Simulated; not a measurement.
# F6CdTi, a composed functional: a self-consistent calculation at fixed positions

Program: an electronic-structure code (development build), plane waves with its own PAW datasets. The cell is disordered. It was generated, and needn't be a real material.

## Input

Lengths are in Å, energies in eV and positions fractional. Keys for the starting density, mixing and convergence are left out.

```yaml
crystal:
  lattice:
    - [5.328105, -0.223283, -1.07863]
    - [-0.323594, 5.313844, -0.502917]
    - [0.242617, 0.260775, 4.199567]
  atoms:
    - { symbol: F, position: [0.037759, 0.502709, 0.401154] }
    - { symbol: F, position: [0.215004, 0.572841, 0.023016] }
    - { symbol: F, position: [0.946747, 0.228407, 0.75427] }
    - { symbol: F, position: [0.309811, 0.301778, 0.567584] }
    - { symbol: F, position: [0.861838, 0.921138, 0.062031] }
    - { symbol: F, position: [0.88553, 0.608862, 0.78708] }
    - { symbol: Cd, position: [0.602937, 0.312216, 0.121831] }
    - { symbol: Ti, position: [0.456558, 0.821827, 0.575407] }
kpoints:
  mp_grid: { grid: [4, 4, 4], shift: [0.0, 0.0, 0.0] }
magnetization:
  spin_polarized: false
scf:
  occupations: { method: fermi_dirac, width: 0.0539 }
  lower_state_search: "off"
hamiltonian:
  pseudopotentials: { kind: paw }
  xc: { exchange: rpw86, correlation: pbe }
basis:
  ecutwfc: 420
```

## Result

- Free energy: -15701.4682 eV per cell, -1962.6835 eV per atom (its zero depends on the PAW datasets)
- Energy extrapolated to zero smearing: -15701.4032 eV per cell
- Valence electrons: 74
- k-points at the start of the run: 36
- Spin: not polarised

Electrons near each atom are the smooth valence density's integral over a sphere (radii in Å: F 0.96, Cd 1.40, Ti 1.40). The spheres may overlap, only waves up to 11 Å⁻¹ are summed, and the values aren't ionic charges.

| Atom | Electrons |
|---|---|
| F 1 | 6.50 |
| F 2 | 6.52 |
| F 3 | 6.49 |
| F 4 | 6.54 |
| F 5 | 6.50 |
| F 6 | 6.48 |
| Cd 7 | 18.31 |
| Ti 8 | 10.02 |

Long-wave Fourier components of the smooth valence density, as the integral over the cell of the density times exp(-iG·r), in electrons:

| h k l | d, Å | Re | Im |
|---|---|---|---|
| 1 0 0 | 5.364 | -2.21 | 5.23 |
| 0 1 0 | 5.324 | -15.1 | -9.75 |
| 0 0 1 | 4.166 | 6.53 | 0.85 |
| 1 -1 0 | 3.955 | -9.52 | -0.68 |
| 1 1 0 | 3.623 | 0.68 | 11.1 |
| 1 0 -1 | 3.553 | -2.20 | 5.18 |
| 0 1 -1 | 3.360 | 4.41 | -8.27 |
| 0 1 1 | 3.207 | -8.17 | -1.81 |
| 1 0 1 | 3.078 | 4.86 | 20.8 |
| 1 -1 -1 | 2.979 | 11.4 | -11.9 |
| 1 1 -1 | 2.933 | 3.46 | 26.9 |
| 1 -1 1 | 2.769 | -6.82 | -7.14 |
| 2 0 0 | 2.682 | 9.07 | 3.85 |
| 0 2 0 | 2.662 | -9.96 | 10.5 |

This state isn't known to be the ground state.
